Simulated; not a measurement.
# SeY, PBEsol: a self-consistent calculation at fixed positions

Program: an electronic-structure code (development build), plane waves with its own PAW datasets. The cell matches entry 1527462 of the Crystallography Open Database, at 0.977 times its volume per atom.

## Input

Lengths are in Å, energies in eV and positions fractional. Keys for the starting density, mixing and convergence are left out.

```yaml
crystal:
  lattice:
    - [0.0, 2.852495, 2.852495]
    - [2.852495, 0.0, 2.852495]
    - [2.852495, 2.852495, 0.0]
  atoms:
    - { symbol: Se, position: [0.5, 0.5, 0.5] }
    - { symbol: "Y", position: [0.0, 0.0, 0.0] }
kpoints:
  mp_grid: { grid: [6, 6, 6], shift: [0.0, 0.0, 0.0] }
magnetization:
  spin_polarized: false
scf:
  occupations: { method: fermi_dirac }
  lower_state_search: "off"
hamiltonian:
  pseudopotentials: { kind: paw }
  xc: pbesol
basis:
  ecutwfc: 420
```

## Result

- Free energy: -9223.0299 eV per cell, -4611.5150 eV per atom (its zero depends on the PAW datasets)
- Energy extrapolated to zero smearing: -9223.0191 eV per cell
- Valence electrons: 27
- k-points at the start of the run: 16
- Spin: not polarised

Electrons near each atom are the smooth valence density's integral over a sphere (radii in Å: Se 1.40, Y 1.40). The spheres may overlap, only waves up to 11 Å⁻¹ are summed, and the values aren't ionic charges.

| Atom | Electrons |
|---|---|
| Se 1 | 15.23 |
| Y 2 | 8.88 |

Long-wave Fourier components of the smooth valence density, as its integral over the cell times exp(-iG·r), in electrons:

| h k l | d, Å | Re | Im |
|---|---|---|---|
| 0 0 1 | 3.294 | -5.76 | 0.00 |
| 0 1 0 | 3.294 | -5.76 | 0.00 |
| 1 0 0 | 3.294 | -5.76 | 0.00 |
| 1 1 1 | 3.294 | -5.76 | 0.00 |
| 0 1 1 | 2.853 | 15.4 | 0.00 |
| 1 0 1 | 2.853 | 15.4 | 0.00 |
| 1 1 0 | 2.853 | 15.4 | 0.00 |
| 1 2 1 | 2.017 | 10.7 | 0.00 |
| 2 1 1 | 2.017 | 10.7 | 0.00 |
| 0 1 -1 | 2.017 | 10.7 | 0.00 |
| 1 0 -1 | 2.017 | 10.7 | 0.00 |
| 1 1 2 | 2.017 | 10.7 | 0.00 |
| 1 -1 0 | 2.017 | 10.7 | 0.00 |
| 0 1 2 | 1.720 | -4.59 | 0.00 |

This state isn't known to be the ground state.
